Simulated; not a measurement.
# F, r2SCAN: a self-consistent calculation at fixed positions

Program: an electronic-structure code (development build), plane waves with its own PAW datasets. The system is an isolated atom, molecule or cluster in a periodic box.

## Input

Lengths are in Å, energies in eV and positions fractional. Keys for the starting density, mixing and convergence are left out.

```yaml
crystal:
  lattice:
    - [8.905308, 0.0, 0.0]
    - [0.0, 10.043316, 0.0]
    - [0.0, 0.0, 10.229659]
  atoms:
    - { symbol: F, position: [0.658699, 0.240667, 0.845909] }
kpoints:
  mp_grid: { grid: [1, 1, 1], shift: [0.0, 0.0, 0.0] }
magnetization:
  spin_polarized: false
scf:
  occupations: { method: gaussian, width: 0.1087 }
  lower_state_search: "off"
hamiltonian:
  pseudopotentials: { kind: paw }
  xc: r2scan
basis:
  ecutwfc: 500
```

## Result

- Free energy: -804.7309 eV per cell, -804.7309 eV per atom (its zero depends on the PAW datasets)
- Energy extrapolated to zero smearing: -804.6733 eV per cell
- Valence electrons: 7
- k-points at the start of the run: 1
- Spin: not polarised

Electrons near each atom are the smooth valence density's integral over a sphere (radii in Å: F 0.96). The spheres may overlap, only waves up to 11 Å⁻¹ are summed, and the values aren't ionic charges.

| Atom | Electrons |
|---|---|
| F 1 | 6.26 |

Long-wave Fourier components of the smooth valence density, as its integral over the cell times exp(-iG·r), in electrons:

| h k l | d, Å | Re | Im |
|---|---|---|---|
| 0 0 1 | 10.230 | 3.86 | 5.62 |
| 0 1 0 | 10.043 | 0.40 | -6.80 |
| 1 0 0 | 8.905 | -3.67 | 5.68 |
| 0 1 1 | 7.167 | 5.68 | -3.44 |
| 0 1 -1 | 7.167 | -5.24 | -4.08 |
| 1 0 1 | 6.717 | -6.59 | 0.19 |
| 1 0 -1 | 6.717 | 2.53 | 6.08 |
| 1 1 0 | 6.663 | 5.31 | 3.89 |
| 1 -1 0 | 6.663 | -5.73 | -3.24 |
| 1 1 1 | 5.583 | -0.19 | 6.42 |
| 1 1 -1 | 5.583 | 6.06 | -2.12 |
| 1 -1 1 | 5.583 | -0.56 | -6.39 |
| 1 -1 -1 | 5.583 | -5.77 | 2.81 |
| 0 0 2 | 5.115 | -2.26 | 5.90 |

This state isn't known to be the ground state.
